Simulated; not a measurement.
# Dy2Rh2, PBE +U: a self-consistent calculation at fixed positions

Program: an electronic-structure code (development build), plane waves with its own PAW datasets. The cell matches entry 1524191 of the Crystallography Open Database, at 0.960 times its volume per atom.

## Input

Lengths are in Å, energies in eV and positions fractional. Keys for the starting density, mixing and convergence are left out.

```yaml
crystal:
  lattice:
    - [3.34846602, 0.0, 0.0]
    - [0.0, 3.34846602, 0.0]
    - [0.0, 0.0, 6.69693204]
  atoms:
    - { symbol: Dy, position: [0.0, 0.0, 0.0] }
    - { symbol: Dy, position: [0.0, 0.0, 0.5] }
    - { symbol: Rh, position: [0.5, 0.5, 0.25] }
    - { symbol: Rh, position: [0.5, 0.5, 0.75] }
kpoints:
  mp_grid: { grid: [5, 5, 3], shift: [0.0, 0.0, 0.5] }
magnetization:
  spin_polarized: true
scf:
  occupations: { method: fermi_dirac, width: 0.0985 }
hamiltonian:
  pseudopotentials: { kind: paw }
  xc: pbe
  hubbard:
    projectors: all-electron-ortho-atomic
    sites: [{ species: Dy, l: f, u_eff: 2.01 }]
basis:
  ecutwfc: 420
```

## Result

- Free energy: -34018.9018 eV per cell, -8504.7254 eV per atom (its zero depends on the PAW datasets)
- Energy extrapolated to zero smearing: -34018.8742 eV per cell
- Valence electrons: 74
- k-points at the start of the run: 38 (the crystal's symmetry wasn't imposed)
- Spin: collinear
- Total spin moment of the cell: about 9.9 μB

Electrons near each atom are the smooth valence density's integral over a sphere (radii in Å: Dy 1.40, Rh 1.40). The spheres may overlap, only waves up to 11 Å⁻¹ are summed, and the values aren't ionic charges. The spin moments are the program's own, from other spheres that don't overlap.

| Atom | Electrons | Spin moment, μB |
|---|---|---|
| Dy 1 | 17.98 | 4.92 |
| Dy 2 | 17.98 | 4.92 |
| Rh 3 | 16.34 | 0.00 |
| Rh 4 | 16.34 | 0.00 |

Long-wave Fourier components of the smooth valence density, as its integral over the cell times exp(-iG·r), in electrons:

| h k l | d, Å | Re | Im |
|---|---|---|---|
| 0 0 2 | 3.349 | 3.60 | 0.00 |
| 0 1 0 | 3.349 | 3.59 | 0.00 |
| 1 0 0 | 3.349 | 3.59 | 0.00 |
| 0 1 2 | 2.368 | 37.3 | 0.00 |
| 0 1 -2 | 2.368 | 37.3 | 0.00 |
| 1 0 2 | 2.368 | 37.3 | 0.00 |
| 1 0 -2 | 2.368 | 37.3 | 0.00 |
| 1 1 0 | 2.368 | 37.3 | 0.00 |
| 1 -1 0 | 2.368 | 37.3 | 0.00 |
| 1 1 2 | 1.933 | 3.86 | 0.00 |
| 1 1 -2 | 1.933 | 3.86 | 0.00 |
| 1 -1 2 | 1.933 | 3.86 | 0.00 |
| 1 -1 -2 | 1.933 | 3.86 | 0.00 |
| 0 0 4 | 1.674 | 22.9 | 0.00 |

This state isn't known to be the ground state. An open f shell has many self-consistent states, and a run often ends in a higher one.
